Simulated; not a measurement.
# Ba4Zn2P4, r2SCAN: a self-consistent calculation at fixed positions

Program: an electronic-structure code (development build), plane waves with its own PAW datasets. The cell is a slab in vacuum. It was generated, and needn't be a real material.

## Input

Lengths are in Å, energies in eV and positions fractional. Keys for the starting density, mixing and convergence are left out.

```yaml
crystal:
  lattice:
    - [6.143752, 0.0, 0.0]
    - [0.06948, 6.73878, 0.0]
    - [0.0, 0.0, 22.21648807]
  atoms:
    - { symbol: Ba, position: [0.073707, 0.24463, 0.53156222] }
    - { symbol: Ba, position: [0.565412, 0.358812, 0.3992308] }
    - { symbol: Ba, position: [0.046957, 0.780949, 0.40290917] }
    - { symbol: Ba, position: [0.562688, 0.878497, 0.53089342] }
    - { symbol: Zn, position: [0.829765, 0.562358, 0.61740128] }
    - { symbol: Zn, position: [0.321242, 0.552548, 0.61619675] }
    - { symbol: P, position: [0.029822, 0.252913, 0.38282723] }
    - { symbol: P, position: [0.572064, 0.358295, 0.55352933] }
    - { symbol: P, position: [0.065097, 0.765673, 0.55919596] }
    - { symbol: P, position: [0.5776, 0.849869, 0.38259873] }
kpoints:
  mp_grid: { grid: [3, 3, 1], shift: [0.0, 0.5, 0.0] }
magnetization:
  spin_polarized: false
scf:
  occupations: { method: fermi_dirac }
  lower_state_search: "off"
hamiltonian:
  pseudopotentials: { kind: paw }
  xc: r2scan
efield:
  axis: 3
  dipole_correction: true
  amplitude: 0.226
basis:
  ecutwfc: 500
```

## Result

- Free energy: -33550.1266 eV per cell, -3355.0127 eV per atom (its zero depends on the PAW datasets)
- Energy extrapolated to zero smearing: -33549.9645 eV per cell
- Valence electrons: 84
- k-points at the start of the run: 5
- Spin: not polarised

Electrons near each atom are the smooth valence density's integral over a sphere (radii in Å: Ba 1.40, Zn 1.40, P 1.39). The spheres may overlap, only waves up to 11 Å⁻¹ are summed, and the values aren't ionic charges.

| Atom | Electrons |
|---|---|
| Ba 1 | 7.39 |
| Ba 2 | 7.36 |
| Ba 3 | 7.37 |
| Ba 4 | 7.38 |
| Zn 5 | 11.11 |
| Zn 6 | 11.11 |
| P 7 | 4.24 |
| P 8 | 4.44 |
| P 9 | 4.47 |
| P 10 | 4.25 |

Long-wave Fourier components of the smooth valence density, as the integral over the cell of the density times exp(-iG·r), in electrons:

| h k l | d, Å | Re | Im |
|---|---|---|---|
| 0 0 1 | 22.216 | -69.1 | 5.04 |
| 0 0 2 | 11.108 | 32.9 | -9.43 |
| 0 0 3 | 7.405 | 5.46 | 12.0 |
| 0 1 0 | 6.739 | -17.8 | 7.01 |
| 0 1 1 | 6.449 | 7.63 | -18.0 |
| 0 1 -1 | 6.449 | 17.4 | 8.01 |
| 1 0 0 | 6.143 | 1.14 | 1.45 |
| 1 0 1 | 5.921 | 0.71 | -0.76 |
| 1 0 -1 | 5.921 | -2.36 | -1.18 |
| 0 1 2 | 5.761 | 7.27 | 18.4 |
| 0 1 -2 | 5.761 | -6.40 | -18.5 |
| 0 0 4 | 5.554 | -28.4 | -11.7 |
| 1 0 2 | 5.376 | -2.20 | -0.30 |
| 1 0 -2 | 5.376 | 2.34 | 0.07 |

This state isn't known to be the ground state.
